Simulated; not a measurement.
# ZnPtC6N6, PBE: a self-consistent calculation at fixed positions

Program: an electronic-structure code (development build), plane waves with its own PAW datasets. The cell is strained, with displaced atoms. It was generated, and needn't be a real material.

## Input

Lengths are in Å, energies in eV and positions fractional. Keys for the starting density, mixing and convergence are left out.

```yaml
crystal:
  lattice:
    - [-0.08405332, 5.34132305, 5.36623091]
    - [5.16405122, 0.02661055, 5.25556704]
    - [5.13737664, 5.20398459, 0.05328513]
  atoms:
    - { symbol: Zn, position: [0.50355524, 0.50482198, 0.49250377] }
    - { symbol: Pt, position: [0.99671719, 0.00512731, 0.99985534] }
    - { symbol: C, position: [0.19385066, 0.19769097, 0.80269746] }
    - { symbol: C, position: [0.80667493, 0.80434377, 0.19034479] }
    - { symbol: C, position: [0.81174506, 0.19452246, 0.19170672] }
    - { symbol: C, position: [0.19679225, 0.80441783, 0.80524033] }
    - { symbol: C, position: [0.19291783, 0.8089465, 0.19221232] }
    - { symbol: C, position: [0.80310265, 0.20316965, 0.79863219] }
    - { symbol: "N", position: [0.3005805, 0.29818376, 0.70089764] }
    - { symbol: "N", position: [0.70406361, 0.6995344, 0.30334167] }
    - { symbol: "N", position: [0.71551388, 0.29334597, 0.2870648] }
    - { symbol: "N", position: [0.2928481, 0.71065175, 0.70343875] }
    - { symbol: "N", position: [0.30080932, 0.70556454, 0.29866984] }
    - { symbol: "N", position: [0.70241221, 0.29855046, 0.69989669] }
kpoints:
  mp_grid: { grid: [3, 3, 3], shift: [0.0, 0.5, 0.5] }
magnetization:
  spin_polarized: false
scf:
  occupations: { method: methfessel_paxton, width: 0.1078 }
  lower_state_search: "off"
hamiltonian:
  pseudopotentials: { kind: paw }
  xc: pbe
basis:
  ecutwfc: 420
```

## Result

- Free energy: -19642.3078 eV per cell, -1403.0220 eV per atom (its zero depends on the PAW datasets)
- Energy extrapolated to zero smearing: -19642.3078 eV per cell
- Valence electrons: 84
- k-points at the start of the run: 14
- Spin: not polarised

Electrons near each atom are the smooth valence density's integral over a sphere (radii in Å: Zn 1.40, Pt 1.40, C 1.06, N 1.02). The spheres may overlap, only waves up to 11 Å⁻¹ are summed, and the values aren't ionic charges.

| Atom | Electrons |
|---|---|
| Zn 1 | 11.44 |
| Pt 2 | 17.64 |
| C 3 | 4.90 |
| C 4 | 4.89 |
| C 5 | 5.37 |
| C 6 | 5.28 |
| C 7 | 4.77 |
| C 8 | 5.10 |
| N 9 | 5.48 |
| N 10 | 5.49 |
| N 11 | 5.75 |
| N 12 | 5.72 |
| N 13 | 5.41 |
| N 14 | 5.62 |

Long-wave Fourier components of the smooth valence density, as its integral over the cell times exp(-iG·r), in electrons:

| h k l | d, Å | Re | Im |
|---|---|---|---|
| 1 0 0 | 6.184 | 4.30 | 0.66 |
| 1 1 1 | 6.052 | 3.63 | 0.05 |
| 0 1 0 | 6.014 | 3.85 | -0.25 |
| 0 0 1 | 5.973 | 3.76 | -0.37 |
| 1 1 0 | 5.282 | 43.8 | -1.49 |
| 1 0 1 | 5.257 | 43.8 | 0.21 |
| 0 1 1 | 5.192 | 43.1 | -0.58 |
| 2 1 1 | 3.785 | 14.3 | -0.34 |
| 1 -1 0 | 3.733 | 13.4 | 0.58 |
| 1 0 -1 | 3.722 | 13.7 | 0.05 |
| 1 2 1 | 3.683 | 13.4 | -1.05 |
| 0 1 -1 | 3.670 | 13.9 | -1.11 |
| 1 1 2 | 3.656 | 13.6 | 0.01 |
| 2 1 0 | 3.222 | 3.85 | 0.80 |

This state isn't known to be the ground state.
